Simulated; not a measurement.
# TbGe2Co2, LDA: a self-consistent calculation at fixed positions

Program: an electronic-structure code (development build), plane waves with its own PAW datasets. The cell matches entry 1006160 of the Crystallography Open Database, at 0.982 times its volume per atom.

## Input

Lengths are in Å, energies in eV and positions fractional. Keys for the starting density, mixing and convergence are left out.

```yaml
crystal:
  lattice:
    - [-1.97721702, 1.97721702, 5.01832489]
    - [1.97721702, -1.97721702, 5.01832489]
    - [1.97721702, 1.97721702, -5.01832489]
  atoms:
    - { symbol: Tb, position: [0.0, 0.0, 0.0] }
    - { symbol: Ge, position: [0.3725, 0.3725, 0.0] }
    - { symbol: Ge, position: [0.6275, 0.6275, 0.0] }
    - { symbol: Co, position: [0.75, 0.25, 0.5] }
    - { symbol: Co, position: [0.25, 0.75, 0.5] }
kpoints:
  mp_grid: { grid: [5, 5, 6], shift: [0.5, 0.5, 0.5] }
magnetization:
  spin_polarized: false
scf:
  occupations: { method: fermi_dirac }
  lower_state_search: "off"
hamiltonian:
  pseudopotentials: { kind: paw }
  xc: lda
basis:
  ecutwfc: 420
```

## Result

- Free energy: -28289.3794 eV per cell, -5657.8759 eV per atom (its zero depends on the PAW datasets)
- Energy extrapolated to zero smearing: -28288.9358 eV per cell
- Valence electrons: 81
- k-points at the start of the run: 45
- Spin: not polarised

Electrons near each atom are the smooth valence density's integral over a sphere (radii in Å: Tb 1.40, Ge 1.40, Co 1.39). The spheres may overlap, only waves up to 11 Å⁻¹ are summed, and the values aren't ionic charges.

| Atom | Electrons |
|---|---|
| Tb 1 | 16.97 |
| Ge 2 | 13.43 |
| Ge 3 | 13.43 |
| Co 4 | 16.92 |
| Co 5 | 16.92 |

Long-wave Fourier components of the smooth valence density, as its integral over the cell times exp(-iG·r), in electrons:

| h k l | d, Å | Re | Im |
|---|---|---|---|
| 1 1 -1 | 5.018 | -15.6 | 0.00 |
| 0 1 0 | 3.679 | -1.59 | 0.00 |
| 0 1 -1 | 3.679 | -1.59 | 0.00 |
| 1 0 0 | 3.679 | -1.59 | 0.00 |
| 1 0 -1 | 3.679 | -1.59 | 0.00 |
| 0 0 1 | 2.796 | 5.24 | 0.00 |
| 1 -1 0 | 2.796 | 5.24 | 0.00 |
| 1 2 -2 | 2.554 | 23.1 | 0.00 |
| 1 2 -1 | 2.554 | 23.1 | 0.00 |
| 2 1 -2 | 2.554 | 23.1 | 0.00 |
| 2 1 -1 | 2.554 | 23.1 | 0.00 |
| 2 2 -2 | 2.509 | 15.2 | 0.00 |
| 0 2 -1 | 2.443 | 31.5 | 0.00 |
| 1 1 0 | 2.443 | 31.5 | 0.00 |

This state isn't known to be the ground state.
